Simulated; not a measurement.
# Cs2H6B6, PBEsol: a self-consistent calculation at fixed positions

Program: an electronic-structure code (development build), plane waves with its own PAW datasets. The cell matches entry 1540351 of the Crystallography Open Database, at 1.009 times its volume per atom.

## Input

Lengths are in Å, energies in eV and positions fractional. Keys for the starting density, mixing and convergence are left out.

```yaml
crystal:
  lattice:
    - [0.0, 4.796708, 4.796708]
    - [4.796708, 0.0, 4.796708]
    - [4.796708, 4.796708, 0.0]
  atoms:
    - { symbol: Cs, position: [0.25, 0.25, 0.25] }
    - { symbol: Cs, position: [0.75, 0.75, 0.75] }
    - { symbol: H, position: [0.7565, 0.2435, 0.2435] }
    - { symbol: H, position: [0.2435, 0.7565, 0.2435] }
    - { symbol: H, position: [0.2435, 0.7565, 0.7565] }
    - { symbol: H, position: [0.7565, 0.2435, 0.7565] }
    - { symbol: H, position: [0.2435, 0.2435, 0.7565] }
    - { symbol: H, position: [0.7565, 0.7565, 0.2435] }
    - { symbol: B, position: [0.8726, 0.1274, 0.1274] }
    - { symbol: B, position: [0.1274, 0.8726, 0.1274] }
    - { symbol: B, position: [0.1274, 0.8726, 0.8726] }
    - { symbol: B, position: [0.8726, 0.1274, 0.8726] }
    - { symbol: B, position: [0.1274, 0.1274, 0.8726] }
    - { symbol: B, position: [0.8726, 0.8726, 0.1274] }
kpoints:
  mp_grid: { grid: [3, 3, 3], shift: [0.0, 0.0, 0.0] }
magnetization:
  spin_polarized: false
scf:
  occupations: { method: methfessel_paxton, width: 0.0204 }
  lower_state_search: "off"
hamiltonian:
  pseudopotentials: { kind: paw }
  xc: pbesol
basis:
  ecutwfc: 420
```

## Result

- Free energy: -12184.7148 eV per cell, -870.3368 eV per atom (its zero depends on the PAW datasets)
- Energy extrapolated to zero smearing: -12184.7148 eV per cell
- Valence electrons: 42
- k-points at the start of the run: 4
- Spin: not polarised

Electrons near each atom are the smooth valence density's integral over a sphere (radii in Å: Cs 1.40, H 0.66, B 1.15). The spheres may overlap, only waves up to 11 Å⁻¹ are summed, and the values aren't ionic charges.

| Atom | Electrons |
|---|---|
| Cs 1 | 6.68 |
| Cs 2 | 6.68 |
| H 3 | 0.84 |
| H 4 | 0.84 |
| H 5 | 0.84 |
| H 6 | 0.84 |
| H 7 | 0.84 |
| H 8 | 0.84 |
| B 9 | 3.70 |
| B 10 | 3.70 |
| B 11 | 3.70 |
| B 12 | 3.70 |
| B 13 | 3.70 |
| B 14 | 3.70 |

Long-wave Fourier components of the smooth valence density, as its integral over the cell times exp(-iG·r), in electrons:

| h k l | d, Å | Re | Im |
|---|---|---|---|
| 0 1 0 | 5.539 | 10.5 | 0.00 |
| 1 0 0 | 5.539 | 10.5 | 0.00 |
| 1 1 1 | 5.539 | 10.5 | 0.00 |
| 0 0 1 | 5.539 | 10.5 | 0.00 |
| 0 1 1 | 4.797 | -0.49 | 0.00 |
| 1 0 1 | 4.797 | -0.49 | 0.00 |
| 1 1 0 | 4.797 | -0.49 | 0.00 |
| 0 1 -1 | 3.392 | 9.07 | 0.00 |
| 1 0 -1 | 3.392 | 9.07 | 0.00 |
| 1 1 2 | 3.392 | 9.07 | 0.00 |
| 1 2 1 | 3.392 | 9.07 | 0.00 |
| 1 -1 0 | 3.392 | 9.07 | 0.00 |
| 2 1 1 | 3.392 | 9.07 | 0.00 |
| 0 2 1 | 2.893 | 1.62 | 0.00 |

This state isn't known to be the ground state.
